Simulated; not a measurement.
# Cu2Te2, PBE: a self-consistent calculation at fixed positions

Program: an electronic-structure code (development build), plane waves with its own PAW datasets. The cell is strained, with displaced atoms. It was generated, and needn't be a real material.

## Input

Lengths are in Å, energies in eV and positions fractional. Keys for the starting density, mixing and convergence are left out.

```yaml
crystal:
  lattice:
    - [3.057044, 0.033669, 0.032153]
    - [0.043661, 3.939245, -0.005096]
    - [0.071152, -0.008696, 6.861825]
  atoms:
    - { symbol: Cu, position: [0.011248, 0.508501, 0.407563] }
    - { symbol: Cu, position: [0.577944, 0.036369, 0.560402] }
    - { symbol: Te, position: [0.919523, 0.92667, 0.197303] }
    - { symbol: Te, position: [0.523534, 0.509451, 0.781627] }
kpoints:
  mp_grid: { grid: [6, 5, 3], shift: [0.5, 0.0, 0.5] }
magnetization:
  spin_polarized: false
scf:
  occupations: { method: fermi_dirac }
  lower_state_search: "off"
hamiltonian:
  pseudopotentials: { kind: paw }
  xc: pbe
basis:
  ecutwfc: 420
```

## Result

- Free energy: -27209.6838 eV per cell, -6802.4209 eV per atom (its zero depends on the PAW datasets)
- Energy extrapolated to zero smearing: -27209.6612 eV per cell
- Valence electrons: 70
- k-points at the start of the run: 45
- Spin: not polarised

Electrons near each atom are the smooth valence density's integral over a sphere (radii in Å: Cu 1.40, Te 1.40). The spheres may overlap, only waves up to 11 Å⁻¹ are summed, and the values aren't ionic charges.

| Atom | Electrons |
|---|---|
| Cu 1 | 18.82 |
| Cu 2 | 18.71 |
| Te 3 | 14.25 |
| Te 4 | 14.16 |

Long-wave Fourier components of the smooth valence density, as its integral over the cell times exp(-iG·r), in electrons:

| h k l | d, Å | Re | Im |
|---|---|---|---|
| 0 0 1 | 6.861 | -24.2 | -2.70 |
| 0 1 0 | 3.938 | -1.56 | 2.95 |
| 0 0 2 | 3.430 | -0.61 | 1.14 |
| 0 1 -1 | 3.420 | -5.61 | 9.11 |
| 0 1 1 | 3.411 | 5.42 | -0.81 |
| 1 0 0 | 3.056 | 0.61 | 11.9 |
| 1 0 1 | 2.813 | 0.37 | -32.0 |
| 1 0 -1 | 2.770 | 0.83 | 24.2 |
| 0 1 -2 | 2.591 | 6.73 | 23.8 |
| 0 1 2 | 2.583 | 5.13 | -34.3 |
| 1 1 0 | 2.441 | -10.9 | 15.0 |
| 1 -1 0 | 2.389 | -10.4 | 3.17 |
| 1 1 1 | 2.310 | 26.8 | -1.02 |
| 1 0 2 | 2.306 | 5.11 | 12.9 |

This state isn't known to be the ground state.
